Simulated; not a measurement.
# I, a composed functional: a self-consistent calculation at fixed positions

Program: an electronic-structure code (development build), plane waves with its own PAW datasets. The system is an isolated atom, molecule or cluster in a periodic box.

## Input

Lengths are in Å, energies in eV and positions fractional. Keys for the starting density, mixing and convergence are left out.

```yaml
crystal:
  lattice:
    - [10.226646, 0.0, 0.0]
    - [0.0, 8.856818, 0.0]
    - [0.0, 0.0, 10.699623]
  atoms:
    - { symbol: I, position: [0.691907, 0.078522, 0.91322] }
kpoints:
  mp_grid: { grid: [1, 1, 1], shift: [0.0, 0.0, 0.0] }
magnetization:
  spin_polarized: false
scf:
  occupations: { method: fermi_dirac }
  lower_state_search: "off"
hamiltonian:
  pseudopotentials: { kind: paw }
  xc: { exchange: r2scan, correlation: pbe }
basis:
  ecutwfc: 500
```

## Result

- Free energy: -7526.0934 eV per cell, -7526.0934 eV per atom (its zero depends on the PAW datasets)
- Energy extrapolated to zero smearing: -7525.9582 eV per cell
- Valence electrons: 17
- k-points at the start of the run: 1
- Spin: not polarised

Electrons near each atom are the smooth valence density's integral over a sphere (radii in Å: I 1.40). The spheres may overlap, only waves up to 11 Å⁻¹ are summed, and the values aren't ionic charges.

| Atom | Electrons |
|---|---|
| I 1 | 14.89 |

Long-wave Fourier components of the smooth valence density, as its integral over the cell times exp(-iG·r), in electrons:

| h k l | d, Å | Re | Im |
|---|---|---|---|
| 0 0 1 | 10.700 | 13.8 | 8.39 |
| 1 0 0 | 10.227 | -5.75 | 15.0 |
| 0 1 0 | 8.857 | 13.9 | -7.49 |
| 1 0 1 | 7.393 | -12.1 | 9.42 |
| 1 0 -1 | 7.393 | 2.75 | 15.1 |
| 0 1 1 | 6.823 | 15.1 | 0.78 |
| 0 1 -1 | 6.823 | 7.66 | -13.0 |
| 1 1 0 | 6.695 | 1.92 | 14.9 |
| 1 -1 0 | 6.695 | -11.4 | 9.82 |
| 1 1 1 | 5.676 | -5.82 | 13.1 |
| 1 1 -1 | 5.676 | 8.96 | 11.2 |
| 1 -1 1 | 5.676 | -14.2 | 2.39 |
| 1 -1 -1 | 5.676 | -4.42 | 13.7 |
| 0 0 2 | 5.350 | 6.50 | 12.5 |

This state isn't known to be the ground state.
